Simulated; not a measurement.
# Cr8Ta4, PBE: a self-consistent calculation at fixed positions

Program: an electronic-structure code (development build), plane waves with its own PAW datasets. The cell is strained, with displaced atoms. It was generated, and needn't be a real material.

## Input

Lengths are in Å, energies in eV and positions fractional. Keys for the starting density, mixing and convergence are left out.

```yaml
crystal:
  lattice:
    - [4.720636, -0.0221, -0.123352]
    - [-2.379458, 4.182538, 0.037012]
    - [-0.201922, -0.046621, 7.771276]
  atoms:
    - { symbol: Cr, position: [0.850075, 0.669078, 0.250673] }
    - { symbol: Cr, position: [0.181514, 0.839123, 0.733495] }
    - { symbol: Cr, position: [0.3186, 0.169197, 0.250352] }
    - { symbol: Cr, position: [0.156815, 0.347369, 0.747379] }
    - { symbol: Cr, position: [0.819045, 0.160759, 0.238823] }
    - { symbol: Cr, position: [0.638409, 0.832782, 0.730227] }
    - { symbol: Ta, position: [0.29491, 0.650458, 0.063342] }
    - { symbol: Ta, position: [0.673021, 0.363046, 0.569522] }
    - { symbol: Ta, position: [0.347251, 0.688907, 0.440503] }
    - { symbol: Ta, position: [0.66442, 0.3321, 0.941821] }
    - { symbol: Cr, position: [0.986359, 0.991893, 0.995274] }
    - { symbol: Cr, position: [0.010211, 0.008703, 0.504174] }
kpoints:
  mp_grid: { grid: [5, 4, 3], shift: [0.5, 0.5, 0.0] }
magnetization:
  spin_polarized: false
scf:
  occupations: { method: fermi_dirac }
  lower_state_search: "off"
hamiltonian:
  pseudopotentials: { kind: paw }
  xc: pbe
basis:
  ecutwfc: 420
```

## Result

- Free energy: -66750.2387 eV per cell, -5562.5199 eV per atom (its zero depends on the PAW datasets)
- Energy extrapolated to zero smearing: -66750.0566 eV per cell
- Valence electrons: 164
- k-points at the start of the run: 30
- Spin: not polarised

Electrons near each atom are the smooth valence density's integral over a sphere (radii in Å: Cr 1.40, Ta 1.40). The spheres may overlap, only waves up to 11 Å⁻¹ are summed, and the values aren't ionic charges.

| Atom | Electrons |
|---|---|
| Cr 1 | 14.28 |
| Cr 2 | 14.47 |
| Cr 3 | 14.29 |
| Cr 4 | 14.32 |
| Cr 5 | 14.27 |
| Cr 6 | 14.44 |
| Ta 7 | 11.47 |
| Ta 8 | 11.52 |
| Ta 9 | 11.54 |
| Ta 10 | 11.46 |
| Cr 11 | 14.18 |
| Cr 12 | 14.37 |

Long-wave Fourier components of the smooth valence density, as its integral over the cell times exp(-iG·r), in electrons:

| h k l | d, Å | Re | Im |
|---|---|---|---|
| 0 0 1 | 7.763 | -2.15 | 0.92 |
| 0 1 0 | 4.171 | 14.7 | 1.51 |
| 1 -1 0 | 4.122 | 11.4 | 0.52 |
| 1 0 0 | 4.088 | 16.3 | -1.98 |
| 0 0 2 | 3.881 | -19.0 | -7.79 |
| 1 -1 -1 | 3.702 | 7.74 | 2.32 |
| 1 0 -1 | 3.696 | -5.59 | 4.12 |
| 0 1 -1 | 3.693 | 6.74 | -2.46 |
| 0 1 1 | 3.656 | -9.21 | -4.45 |
| 1 -1 1 | 3.583 | -11.5 | -1.34 |
| 1 0 1 | 3.543 | 10.3 | -1.28 |
| 1 0 -2 | 2.890 | 1.01 | 2.56 |
| 1 -1 -2 | 2.883 | 2.45 | -2.67 |
| 0 1 -2 | 2.859 | -1.44 | 1.04 |

This state isn't known to be the ground state.
